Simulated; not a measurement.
# Ta4, r2SCAN: a self-consistent calculation at fixed positions

Program: an electronic-structure code (development build), plane waves with its own PAW datasets. The system is an isolated atom, molecule or cluster in a periodic box.

## Input

Lengths are in Å, energies in eV and positions fractional. Keys for the starting density, mixing and convergence are left out.

```yaml
crystal:
  lattice:
    - [11.977478, 0.0, 0.0]
    - [0.0, 8.872665, 0.0]
    - [0.0, 0.0, 16.108444]
  atoms:
    - { symbol: Ta, position: [0.453554171, 0.509033257, 0.422634718] }
    - { symbol: Ta, position: [0.357885545, 0.516879544, 0.266106777] }
    - { symbol: Ta, position: [0.546359744, 0.496199126, 0.579434586] }
    - { symbol: Ta, position: [0.642114455, 0.483120456, 0.733893223] }
kpoints:
  mp_grid: { grid: [1, 1, 1], shift: [0.0, 0.0, 0.0] }
magnetization:
  spin_polarized: false
scf:
  occupations: { method: fermi_dirac, width: 0.0343 }
  lower_state_search: "off"
hamiltonian:
  pseudopotentials: { kind: paw }
  xc: r2scan
basis:
  ecutwfc: 500
```

## Result

- Free energy: -39749.5852 eV per cell, -9937.3963 eV per atom (its zero depends on the PAW datasets)
- Energy extrapolated to zero smearing: -39749.5399 eV per cell
- Valence electrons: 52
- k-points at the start of the run: 1
- Spin: not polarised

Electrons near each atom are the smooth valence density's integral over a sphere (radii in Å: Ta 1.40). The spheres may overlap, only waves up to 11 Å⁻¹ are summed, and the values aren't ionic charges.

| Atom | Electrons |
|---|---|
| Ta 1 | 10.89 |
| Ta 2 | 10.81 |
| Ta 3 | 10.90 |
| Ta 4 | 10.82 |

Long-wave Fourier components of the smooth valence density, as its integral over the cell times exp(-iG·r), in electrons:

| h k l | d, Å | Re | Im |
|---|---|---|---|
| 0 0 1 | 16.108 | -24.9 | 0.14 |
| 1 0 0 | 11.977 | -39.1 | -0.01 |
| 1 0 1 | 9.612 | 0.08 | -0.11 |
| 1 0 -1 | 9.612 | 43.5 | 0.16 |
| 0 1 0 | 8.873 | -47.0 | 0.39 |
| 0 0 2 | 8.054 | -9.86 | -0.17 |
| 0 1 1 | 7.772 | 25.5 | -0.47 |
| 0 1 -1 | 7.772 | 19.8 | -0.19 |
| 1 1 0 | 7.130 | 37.6 | -0.35 |
| 1 -1 0 | 7.130 | 33.5 | 0.35 |
| 1 0 2 | 6.684 | 11.0 | 0.09 |
| 1 0 -2 | 6.684 | -7.04 | -0.23 |
| 1 1 1 | 6.519 | -2.42 | 0.36 |
| 1 1 -1 | 6.519 | -38.2 | 0.20 |

This state isn't known to be the ground state.
